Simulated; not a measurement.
# F6Rb2KBe, a composed functional: a self-consistent calculation at fixed positions

Program: an electronic-structure code (development build), plane waves with its own PAW datasets. The cell is a known structure type with other elements put in, at an estimated volume. It was generated, and needn't be a real material.

## Input

Lengths are in Å, energies in eV and positions fractional. Keys for the starting density, mixing and convergence are left out.

```yaml
crystal:
  lattice:
    - [0.0, 4.414269, 4.414269]
    - [4.414269, 0.0, 4.414269]
    - [4.414269, 4.414269, 0.0]
  atoms:
    - { symbol: F, position: [0.78, 0.22, 0.22] }
    - { symbol: F, position: [0.22, 0.78, 0.22] }
    - { symbol: F, position: [0.22, 0.78, 0.78] }
    - { symbol: F, position: [0.78, 0.22, 0.78] }
    - { symbol: F, position: [0.22, 0.22, 0.78] }
    - { symbol: F, position: [0.78, 0.78, 0.22] }
    - { symbol: Rb, position: [0.25, 0.25, 0.25] }
    - { symbol: Rb, position: [0.75, 0.75, 0.75] }
    - { symbol: K, position: [0.5, 0.5, 0.5] }
    - { symbol: Be, position: [0.0, 0.0, 0.0] }
kpoints:
  mp_grid: { grid: [4, 4, 4], shift: [0.0, 0.0, 0.0] }
magnetization:
  spin_polarized: false
scf:
  occupations: { method: fermi_dirac }
  lower_state_search: "off"
hamiltonian:
  pseudopotentials: { kind: paw }
  xc: { exchange: { rpbe: 0.41, pbe: 0.59 }, correlation: lyp }
basis:
  ecutwfc: 420
```

## Result

- Free energy: -13043.3713 eV per cell, -1304.3371 eV per atom (its zero depends on the PAW datasets)
- Energy extrapolated to zero smearing: -13043.2203 eV per cell
- Valence electrons: 71
- k-points at the start of the run: 8
- Spin: not polarised

Electrons near each atom are the smooth valence density's integral over a sphere (radii in Å: F 0.96, Rb 1.40, K 1.40, Be 1.31). The spheres may overlap, only waves up to 11 Å⁻¹ are summed, and the values aren't ionic charges.

| Atom | Electrons |
|---|---|
| F 1 | 6.63 |
| F 2 | 6.63 |
| F 3 | 6.63 |
| F 4 | 6.63 |
| F 5 | 6.63 |
| F 6 | 6.63 |
| Rb 7 | 7.43 |
| Rb 8 | 7.43 |
| K 9 | 7.97 |
| Be 10 | 1.92 |

Long-wave Fourier components of the smooth valence density, as its integral over the cell times exp(-iG·r), in electrons:

| h k l | d, Å | Re | Im |
|---|---|---|---|
| 0 0 1 | 5.097 | 1.32 | 0.00 |
| 0 1 0 | 5.097 | 1.32 | 0.00 |
| 1 0 0 | 5.097 | 1.32 | 0.00 |
| 1 1 1 | 5.097 | 1.32 | 0.00 |
| 0 1 1 | 4.414 | 9.07 | 0.00 |
| 1 0 1 | 4.414 | 9.07 | 0.00 |
| 1 1 0 | 4.414 | 9.07 | 0.00 |
| 0 1 -1 | 3.121 | 4.75 | 0.00 |
| 1 0 -1 | 3.121 | 4.75 | 0.00 |
| 1 1 2 | 3.121 | 4.75 | 0.00 |
| 1 2 1 | 3.121 | 4.75 | 0.00 |
| 1 -1 0 | 3.121 | 4.75 | 0.00 |
| 2 1 1 | 3.121 | 4.75 | 0.00 |
| 0 1 2 | 2.662 | -5.96 | 0.00 |

This state isn't known to be the ground state.
